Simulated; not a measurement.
# Pd4Al2Ca4, r2SCAN: a self-consistent calculation at fixed positions

Program: an electronic-structure code (development build), plane waves with its own PAW datasets. The cell is disordered. It was generated, and needn't be a real material.

## Input

Lengths are in Å, energies in eV and positions fractional. Keys for the starting density, mixing and convergence are left out.

```yaml
crystal:
  lattice:
    - [6.469549, 0.146161, -0.885787]
    - [-0.465465, 6.260754, 0.40602]
    - [-0.716237, 0.387591, 6.141689]
  atoms:
    - { symbol: Pd, position: [0.855476, 0.351887, 0.198446] }
    - { symbol: Pd, position: [0.647195, 0.572357, 0.694685] }
    - { symbol: Pd, position: [0.081222, 0.287044, 0.893464] }
    - { symbol: Pd, position: [0.802803, 0.036956, 0.535587] }
    - { symbol: Al, position: [0.383471, 0.052256, 0.84142] }
    - { symbol: Al, position: [0.26037, 0.478716, 0.250735] }
    - { symbol: Ca, position: [0.052945, 0.651965, 0.535363] }
    - { symbol: Ca, position: [0.609152, 0.741742, 0.184335] }
    - { symbol: Ca, position: [0.012198, 0.816882, 0.984738] }
    - { symbol: Ca, position: [0.334624, 0.04173, 0.371252] }
kpoints:
  mp_grid: { grid: [3, 3, 3], shift: [0.5, 0.0, 0.5] }
magnetization:
  spin_polarized: false
scf:
  occupations: { method: gaussian, width: 0.0842 }
  lower_state_search: "off"
hamiltonian:
  pseudopotentials: { kind: paw }
  xc: r2scan
basis:
  ecutwfc: 500
```

## Result

- Free energy: -36309.3243 eV per cell, -3630.9324 eV per atom (its zero depends on the PAW datasets)
- Energy extrapolated to zero smearing: -36309.3147 eV per cell
- Valence electrons: 118
- k-points at the start of the run: 14
- Spin: not polarised

Electrons near each atom are the smooth valence density's integral over a sphere (radii in Å: Pd 1.40, Al 1.40, Ca 1.40). The spheres may overlap, only waves up to 11 Å⁻¹ are summed, and the values aren't ionic charges.

| Atom | Electrons |
|---|---|
| Pd 1 | 17.17 |
| Pd 2 | 17.04 |
| Pd 3 | 17.24 |
| Pd 4 | 17.15 |
| Al 5 | 1.86 |
| Al 6 | 2.07 |
| Ca 7 | 8.53 |
| Ca 8 | 8.54 |
| Ca 9 | 8.55 |
| Ca 10 | 8.51 |

Long-wave Fourier components of the smooth valence density, as its integral over the cell times exp(-iG·r), in electrons:

| h k l | d, Å | Re | Im |
|---|---|---|---|
| 1 0 0 | 6.326 | 23.5 | 24.4 |
| 0 1 0 | 6.231 | -6.12 | -5.62 |
| 0 0 1 | 5.956 | -4.61 | 2.17 |
| 1 0 -1 | 4.980 | 11.1 | -14.1 |
| 0 1 1 | 4.600 | -16.3 | -15.0 |
| 1 -1 0 | 4.502 | 2.99 | 9.94 |
| 1 1 0 | 4.380 | -4.91 | -23.6 |
| 1 -1 -1 | 4.152 | 5.09 | -20.9 |
| 0 1 -1 | 4.061 | -7.76 | -3.04 |
| 1 0 1 | 3.892 | 11.7 | -10.4 |
| 1 1 -1 | 3.672 | -2.87 | -19.1 |
| 1 1 1 | 3.400 | -12.3 | -16.1 |
| 1 -1 1 | 3.210 | 0.53 | 23.3 |
| 2 0 0 | 3.163 | -1.54 | -7.16 |

This state isn't known to be the ground state.
